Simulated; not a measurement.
# Cu4Sc4O8, PBE +U: a self-consistent calculation at fixed positions

Program: an electronic-structure code (development build), plane waves with its own PAW datasets. The cell matches entry 4000164 of the Crystallography Open Database, at 0.986 times its volume per atom.

## Input

Lengths are in Å, energies in eV and positions fractional. Keys for the starting density, mixing and convergence are left out.

```yaml
crystal:
  lattice:
    - [3.21256458, 0.0, 0.0]
    - [-1.60628229, 2.78216553, 0.0]
    - [0.0, 0.0, 22.72037153]
  atoms:
    - { symbol: Cu, position: [0.3333, 0.6667, 0.125] }
    - { symbol: Cu, position: [0.3333, 0.6667, 0.625] }
    - { symbol: Cu, position: [0.6666, 0.3333, 0.375] }
    - { symbol: Cu, position: [0.6666, 0.3333, 0.875] }
    - { symbol: Sc, position: [0.0, 0.0, 0.0] }
    - { symbol: Sc, position: [0.0, 0.0, 0.5] }
    - { symbol: Sc, position: [0.0, 0.0, 0.25] }
    - { symbol: Sc, position: [0.0, 0.0, 0.75] }
    - { symbol: O, position: [0.3333, 0.6667, 0.044845] }
    - { symbol: O, position: [0.3333, 0.6667, 0.544845] }
    - { symbol: O, position: [0.6666, 0.3333, 0.294845] }
    - { symbol: O, position: [0.6666, 0.3333, 0.794845] }
    - { symbol: O, position: [0.3333, 0.6667, 0.205155] }
    - { symbol: O, position: [0.3333, 0.6667, 0.705155] }
    - { symbol: O, position: [0.6667, 0.3334, 0.455155] }
    - { symbol: O, position: [0.6667, 0.3334, 0.955155] }
kpoints:
  mp_grid: { grid: [6, 6, 1], shift: [0.0, 0.0, 0.5] }
magnetization:
  spin_polarized: true
scf:
  occupations: { method: fermi_dirac }
hamiltonian:
  pseudopotentials: { kind: paw }
  xc: pbe
  hubbard:
    projectors: all-electron-ortho-atomic
    sites: [{ species: Cu, l: d, u_eff: 6.18 }]
basis:
  ecutwfc: 420
```

## Result

- Free energy: -39598.2645 eV per cell, -2474.8915 eV per atom (its zero depends on the PAW datasets)
- Energy extrapolated to zero smearing: -39598.2645 eV per cell
- Valence electrons: 168
- k-points at the start of the run: 20
- Spin: collinear, with every site's spin moment under 0.01 μB

Electrons near each atom are the smooth valence density's integral over a sphere (radii in Å: Cu 1.40, Sc 1.40, O 0.95). The spheres may overlap, only waves up to 11 Å⁻¹ are summed, and the values aren't ionic charges.

| Atom | Electrons |
|---|---|
| Cu 1 | 19.08 |
| Cu 2 | 19.08 |
| Cu 3 | 19.08 |
| Cu 4 | 19.08 |
| Sc 5 | 10.00 |
| Sc 6 | 10.00 |
| Sc 7 | 10.00 |
| Sc 8 | 10.00 |
| O 9 | 5.79 |
| O 10 | 5.79 |
| O 11 | 5.79 |
| O 12 | 5.79 |
| O 13 | 5.79 |
| O 14 | 5.79 |
| O 15 | 5.79 |
| O 16 | 5.79 |

Long-wave Fourier components of the smooth valence density, as its integral over the cell times exp(-iG·r), in electrons:

| h k l | d, Å | Re | Im |
|---|---|---|---|
| 0 0 4 | 5.680 | -14.4 | 0.00 |
| 0 0 8 | 2.840 | 59.3 | 0.00 |
| 0 1 0 | 2.782 | -21.8 | 0.00 |
| 1 0 0 | 2.782 | -21.8 | -0.01 |
| 1 -1 0 | 2.782 | -21.8 | -0.01 |
| 0 1 2 | 2.702 | 63.5 | 0.00 |
| 0 1 -2 | 2.702 | -63.5 | 0.00 |
| 1 0 2 | 2.702 | -63.5 | -0.02 |
| 1 0 -2 | 2.702 | 63.5 | 0.02 |
| 1 -1 2 | 2.702 | 63.5 | 0.02 |
| 1 -1 -2 | 2.702 | -63.5 | -0.02 |
| 0 1 4 | 2.498 | 41.1 | 0.00 |
| 0 1 -4 | 2.498 | 41.1 | 0.00 |
| 1 0 4 | 2.498 | 41.1 | 0.01 |

This state isn't known to be the ground state.
